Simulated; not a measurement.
# OLu, r2SCAN: a self-consistent calculation at fixed positions

Program: an electronic-structure code (development build), plane waves with its own PAW datasets. The system is an isolated atom, molecule or cluster in a periodic box.

## Input

Lengths are in Å, energies in eV and positions fractional. Keys for the starting density, mixing and convergence are left out.

```yaml
crystal:
  lattice:
    - [12.015589, 0.0, 0.0]
    - [0.0, 11.648646, 0.0]
    - [0.0, 0.0, 12.120556]
  atoms:
    - { symbol: O, position: [0.750657, 0.986835, 0.460907] }
    - { symbol: Lu, position: [0.616073, 0.071161, 0.359346] }
kpoints:
  mp_grid: { grid: [1, 1, 1], shift: [0.0, 0.0, 0.0] }
magnetization:
  spin_polarized: false
scf:
  occupations: { method: fermi_dirac }
  lower_state_search: "off"
hamiltonian:
  pseudopotentials: { kind: paw }
  xc: r2scan
basis:
  ecutwfc: 500
```

## Result

- Free energy: -15307.3599 eV per cell, -7653.6800 eV per atom (its zero depends on the PAW datasets)
- Energy extrapolated to zero smearing: -15307.2795 eV per cell
- Valence electrons: 31
- k-points at the start of the run: 1
- Spin: not polarised

Electrons near each atom are the smooth valence density's integral over a sphere (radii in Å: O 0.95, Lu 1.40). The spheres may overlap, only waves up to 11 Å⁻¹ are summed, and the values aren't ionic charges.

| Atom | Electrons |
|---|---|
| O 1 | 5.38 |
| Lu 2 | 22.63 |

Long-wave Fourier components of the smooth valence density, as its integral over the cell times exp(-iG·r), in electrons:

| h k l | d, Å | Re | Im |
|---|---|---|---|
| 0 0 1 | 12.121 | -21.3 | -19.9 |
| 1 0 0 | 12.016 | -17.6 | 22.2 |
| 0 1 0 | 11.649 | 27.7 | -9.67 |
| 1 0 1 | 8.533 | 24.2 | -2.61 |
| 1 0 -1 | 8.533 | -2.53 | -29.1 |
| 0 1 1 | 8.399 | -26.8 | -11.8 |
| 0 1 -1 | 8.399 | -11.7 | 23.3 |
| 1 1 0 | 8.364 | -9.33 | 27.5 |
| 1 -1 0 | 8.364 | -21.5 | 12.7 |
| 1 1 1 | 6.884 | 23.4 | -12.3 |
| 1 1 -1 | 6.884 | -11.6 | -25.8 |
| 1 -1 1 | 6.884 | 19.3 | 6.50 |
| 1 -1 -1 | 6.884 | 6.82 | -26.4 |
| 0 0 2 | 6.060 | 1.01 | 24.3 |

This state isn't known to be the ground state.
